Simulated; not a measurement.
# Zr2Cl2, a composed functional: a self-consistent calculation at fixed positions

Program: an electronic-structure code (development build), plane waves with its own PAW datasets. The cell is a crystal's, with a point defect. It was generated, and needn't be a real material.

## Input

Lengths are in Å, energies in eV and positions fractional. Keys for the starting density, mixing and convergence are left out.

```yaml
crystal:
  lattice:
    - [1.708256, 2.893629, -0.082795]
    - [-1.649697, 2.85982, -0.048975]
    - [-0.107656, -2.116078, 8.886711]
  atoms:
    - { symbol: Zr, position: [0.378247, 0.277392, 0.101738] }
    - { symbol: Cl, position: [0.644531, 0.600561, 0.879311] }
    - { symbol: Cl, position: [0.175712, 0.094671, 0.3709] }
    - { symbol: Zr, position: [0.825822, 0.916162, 0.625304] }
kpoints:
  mp_grid: { grid: [6, 6, 2], shift: [0.0, 0.0, 0.5] }
magnetization:
  spin_polarized: false
scf:
  occupations: { method: cold, width: 0.1326 }
  lower_state_search: "off"
hamiltonian:
  pseudopotentials: { kind: paw }
  xc: { exchange: r2scan, correlation: pbesol }
basis:
  ecutwfc: 500
```

## Result

- Free energy: -10580.1785 eV per cell, -2645.0446 eV per atom (its zero depends on the PAW datasets)
- Energy extrapolated to zero smearing: -10580.1764 eV per cell
- Valence electrons: 38
- k-points at the start of the run: 36
- Spin: not polarised

Electrons near each atom are the smooth valence density's integral over a sphere (radii in Å: Zr 1.40, Cl 1.28). The spheres may overlap, only waves up to 11 Å⁻¹ are summed, and the values aren't ionic charges.

| Atom | Electrons |
|---|---|
| Zr 1 | 9.94 |
| Cl 2 | 6.37 |
| Cl 3 | 6.28 |
| Zr 4 | 9.90 |

Long-wave Fourier components of the smooth valence density, as its integral over the cell times exp(-iG·r), in electrons:

| h k l | d, Å | Re | Im |
|---|---|---|---|
| 0 0 1 | 8.835 | 1.27 | 0.94 |
| 0 0 2 | 4.417 | 2.44 | -6.46 |
| 0 0 3 | 2.945 | 2.74 | -1.11 |
| 1 0 0 | 2.894 | -2.02 | 0.69 |
| 1 0 -1 | 2.879 | 2.23 | -4.26 |
| 1 1 -1 | 2.871 | -0.62 | -2.32 |
| 0 1 0 | 2.856 | 3.82 | -2.51 |
| 0 1 -1 | 2.813 | -0.08 | -3.63 |
| 1 1 0 | 2.783 | -3.59 | 3.38 |
| 1 1 -2 | 2.681 | -15.5 | -1.45 |
| 1 0 1 | 2.637 | -15.0 | -0.87 |
| 0 1 1 | 2.631 | -13.7 | -3.05 |
| 1 0 -2 | 2.604 | -2.59 | -1.42 |
| 0 1 -2 | 2.533 | 1.70 | 2.06 |

This state isn't known to be the ground state.
